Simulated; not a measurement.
# TlHgN3O6S, a composed functional: a self-consistent calculation at fixed positions

Program: an electronic-structure code (development build), plane waves with its own PAW datasets. The cell is a crystal's, with a point defect. It was generated, and needn't be a real material.

## Input

Lengths are in Å, energies in eV and positions fractional. Keys for the starting density, mixing and convergence are left out.

```yaml
crystal:
  lattice:
    - [5.817082, 0.038789, 0.031792]
    - [0.038789, 5.699378, -0.010341]
    - [0.031792, -0.010341, 5.733708]
  atoms:
    - { symbol: Tl, position: [0.000494, 0.994092, 0.994406] }
    - { symbol: Hg, position: [0.501116, 0.500975, 0.506243] }
    - { symbol: "N", position: [0.995693, 0.503639, 0.50401] }
    - { symbol: "N", position: [0.492771, 0.006703, 0.491731] }
    - { symbol: "N", position: [0.496393, 0.487371, 0.990112] }
    - { symbol: O, position: [0.997078, 0.241155, 0.496843] }
    - { symbol: O, position: [0.001961, 0.761456, 0.500151] }
    - { symbol: O, position: [0.50483, 0.009675, 0.239822] }
    - { symbol: O, position: [0.505107, 0.990399, 0.749204] }
    - { symbol: O, position: [0.238452, 0.498014, 0.983453] }
    - { symbol: O, position: [0.744689, 0.495575, 0.007275] }
    - { symbol: S, position: [0.429235, 0.808113, 0.016577] }
kpoints:
  mp_grid: { grid: [3, 3, 3], shift: [0.5, 0.5, 0.5] }
magnetization:
  spin_polarized: false
scf:
  occupations: { method: fermi_dirac }
  lower_state_search: "off"
hamiltonian:
  pseudopotentials: { kind: paw }
  xc: { exchange: b88, correlation: none }
basis:
  ecutwfc: 420
```

## Result

- Free energy: -30435.7204 eV per cell, -2536.3100 eV per atom (its zero depends on the PAW datasets)
- Energy extrapolated to zero smearing: -30435.4955 eV per cell
- Valence electrons: 90
- k-points at the start of the run: 14
- Spin: not polarised

Electrons near each atom are the smooth valence density's integral over a sphere (radii in Å: Tl 1.40, Hg 1.40, N 1.02, O 0.95, S 1.32). The spheres may overlap, only waves up to 11 Å⁻¹ are summed, and the values aren't ionic charges.

| Atom | Electrons |
|---|---|
| Tl 1 | 11.12 |
| Hg 2 | 18.45 |
| N 3 | 4.72 |
| N 4 | 4.87 |
| N 5 | 5.00 |
| O 6 | 5.40 |
| O 7 | 5.44 |
| O 8 | 5.67 |
| O 9 | 5.57 |
| O 10 | 5.50 |
| O 11 | 5.52 |
| S 12 | 5.75 |

Long-wave Fourier components of the smooth valence density, as its integral over the cell times exp(-iG·r), in electrons:

| h k l | d, Å | Re | Im |
|---|---|---|---|
| 1 0 0 | 5.816 | -15.0 | -1.65 |
| 0 0 1 | 5.733 | -6.26 | 0.99 |
| 0 1 0 | 5.699 | -8.82 | 4.00 |
| 1 0 1 | 4.106 | 7.67 | -1.62 |
| 1 1 0 | 4.098 | 11.3 | -2.85 |
| 1 0 -1 | 4.061 | 6.51 | -1.64 |
| 0 1 -1 | 4.050 | 11.4 | 4.28 |
| 1 -1 0 | 4.043 | 7.86 | 1.59 |
| 0 1 1 | 4.034 | 10.7 | 1.85 |
| 1 1 1 | 3.342 | 2.77 | -1.11 |
| 1 1 -1 | 3.326 | 3.88 | -2.92 |
| 1 -1 1 | 3.321 | 0.11 | 3.14 |
| 1 -1 -1 | 3.288 | 1.99 | 0.60 |
| 2 0 0 | 2.908 | 37.5 | 0.83 |

This state isn't known to be the ground state.
